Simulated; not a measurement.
# PbPd2Y, a composed functional: a self-consistent calculation at fixed positions

Program: an electronic-structure code (development build), plane waves with its own PAW datasets. The cell is strained, with displaced atoms. It was generated, and needn't be a real material.

## Input

Lengths are in Å, energies in eV and positions fractional. Keys for the starting density, mixing and convergence are left out.

```yaml
crystal:
  lattice:
    - [0.009343, 3.58476, 3.400983]
    - [3.347406, 0.179715, 3.230611]
    - [3.506926, 3.573907, 0.020196]
  atoms:
    - { symbol: Pb, position: [0.96164, 0.018676, 0.001882] }
    - { symbol: Pd, position: [0.274922, 0.256335, 0.211841] }
    - { symbol: Pd, position: [0.795494, 0.742476, 0.700342] }
    - { symbol: "Y", position: [0.498871, 0.507598, 0.542276] }
kpoints:
  mp_grid: { grid: [5, 5, 5], shift: [0.0, 0.0, 0.0] }
magnetization:
  spin_polarized: false
scf:
  occupations: { method: fermi_dirac }
  lower_state_search: "off"
hamiltonian:
  pseudopotentials: { kind: paw }
  xc: { exchange: r2scan, correlation: pbesol }
basis:
  ecutwfc: 500
```

## Result

- Free energy: -29792.4644 eV per cell, -7448.1161 eV per atom (its zero depends on the PAW datasets)
- Energy extrapolated to zero smearing: -29792.4350 eV per cell
- Valence electrons: 61
- k-points at the start of the run: 63
- Spin: not polarised

Electrons near each atom are the smooth valence density's integral over a sphere (radii in Å: Pb 1.40, Pd 1.40, Y 1.40). The spheres may overlap, only waves up to 11 Å⁻¹ are summed, and the values aren't ionic charges.

| Atom | Electrons |
|---|---|
| Pb 1 | 12.22 |
| Pd 2 | 17.42 |
| Pd 3 | 17.43 |
| Y 4 | 8.98 |

Long-wave Fourier components of the smooth valence density, as the integral over the cell of the density times exp(-iG·r), in electrons:

| h k l | d, Å | Re | Im |
|---|---|---|---|
| 1 1 1 | 4.002 | 3.40 | 3.20 |
| 1 0 0 | 3.998 | 4.19 | 1.82 |
| 0 0 1 | 3.974 | 1.97 | 1.44 |
| 0 1 0 | 3.734 | 1.40 | -0.75 |
| 1 0 1 | 3.482 | -11.7 | -1.05 |
| 0 1 1 | 3.417 | -10.5 | -10.1 |
| 1 1 0 | 3.299 | -10.6 | 6.23 |
| 1 1 2 | 2.503 | 28.1 | 4.90 |
| 2 1 1 | 2.467 | 28.6 | -2.32 |
| 1 0 -1 | 2.431 | 26.2 | -6.64 |
| 1 -1 0 | 2.379 | 27.2 | -2.00 |
| 0 1 -1 | 2.329 | 26.6 | -4.69 |
| 1 2 1 | 2.320 | 27.0 | -0.16 |
| 2 1 2 | 2.141 | 2.00 | 3.37 |

This state isn't known to be the ground state.
